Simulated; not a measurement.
# N6Th3Li6, a composed functional: a self-consistent calculation at fixed positions

Program: an electronic-structure code (development build), plane waves with its own PAW datasets. The cell is strained, with displaced atoms. It was generated, and needn't be a real material.

## Input

Lengths are in Å, energies in eV and positions fractional. Keys for the starting density, mixing and convergence are left out.

```yaml
crystal:
  lattice:
    - [3.337216, 5.607466, -0.122436]
    - [-3.225948, 5.543225, -0.010602]
    - [-0.096959, -0.066593, 5.410265]
  atoms:
    - { symbol: "N", position: [0.353691, 0.662729, 0.256694] }
    - { symbol: "N", position: [0.984892, 0.351368, 0.280647] }
    - { symbol: "N", position: [0.665061, 0.989494, 0.263688] }
    - { symbol: "N", position: [0.659289, 0.329412, 0.709645] }
    - { symbol: "N", position: [0.007594, 0.662969, 0.723452] }
    - { symbol: "N", position: [0.322702, 0.022575, 0.741687] }
    - { symbol: Th, position: [0.008389, 0.997596, 0.996337] }
    - { symbol: Th, position: [0.329702, 0.330234, 0.022341] }
    - { symbol: Th, position: [0.661953, 0.683308, 0.975804] }
    - { symbol: Li, position: [0.34435, 0.678651, 0.625788] }
    - { symbol: Li, position: [0.958992, 0.344822, 0.629694] }
    - { symbol: Li, position: [0.676972, 0.981698, 0.633186] }
    - { symbol: Li, position: [0.649685, 0.32071, 0.369996] }
    - { symbol: Li, position: [0.034507, 0.652167, 0.370093] }
    - { symbol: Li, position: [0.304666, 0.034402, 0.362871] }
kpoints:
  mp_grid: { grid: [3, 3, 4], shift: [0.0, 0.0, 0.0] }
magnetization:
  spin_polarized: false
scf:
  occupations: { method: methfessel_paxton, width: 0.0188 }
  lower_state_search: "off"
hamiltonian:
  pseudopotentials: { kind: paw }
  xc: { exchange: { slater: 0.79, pbe: 0.21 }, correlation: pbesol }
basis:
  ecutwfc: 420
```

## Result

- Free energy: -42094.1706 eV per cell, -2806.2780 eV per atom (its zero depends on the PAW datasets)
- Energy extrapolated to zero smearing: -42094.1706 eV per cell
- Valence electrons: 84
- k-points at the start of the run: 19
- Spin: not polarised

Electrons near each atom are the smooth valence density's integral over a sphere (radii in Å: N 1.02, Th 1.40, Li 1.40). The spheres may overlap, only waves up to 11 Å⁻¹ are summed, and the values aren't ionic charges.

| Atom | Electrons |
|---|---|
| N 1 | 4.69 |
| N 2 | 4.66 |
| N 3 | 4.68 |
| N 4 | 4.66 |
| N 5 | 4.67 |
| N 6 | 4.71 |
| Th 7 | 8.56 |
| Th 8 | 8.60 |
| Th 9 | 8.59 |
| Li 10 | 3.33 |
| Li 11 | 3.56 |
| Li 12 | 3.41 |
| Li 13 | 3.66 |
| Li 14 | 3.45 |
| Li 15 | 3.35 |

Long-wave Fourier components of the smooth valence density, as its integral over the cell times exp(-iG·r), in electrons:

| h k l | d, Å | Re | Im |
|---|---|---|---|
| 1 0 0 | 5.701 | -0.49 | -0.42 |
| 0 1 0 | 5.606 | 0.19 | -0.11 |
| 1 1 0 | 5.573 | -0.99 | -0.18 |
| 0 0 1 | 5.407 | 10.5 | 0.09 |
| 1 0 -1 | 4.008 | 0.95 | -2.03 |
| 1 1 -1 | 3.928 | -2.23 | -0.45 |
| 0 1 1 | 3.927 | 0.62 | 1.98 |
| 0 1 -1 | 3.858 | 2.83 | 0.55 |
| 1 0 1 | 3.843 | -2.04 | -0.74 |
| 1 1 1 | 3.836 | 0.08 | -0.05 |
| 1 -1 0 | 3.280 | -2.95 | -0.18 |
| 2 1 0 | 3.260 | -3.57 | -0.46 |
| 1 2 0 | 3.207 | -4.07 | -0.24 |
| 2 0 0 | 2.850 | 0.15 | -0.55 |

This state isn't known to be the ground state.
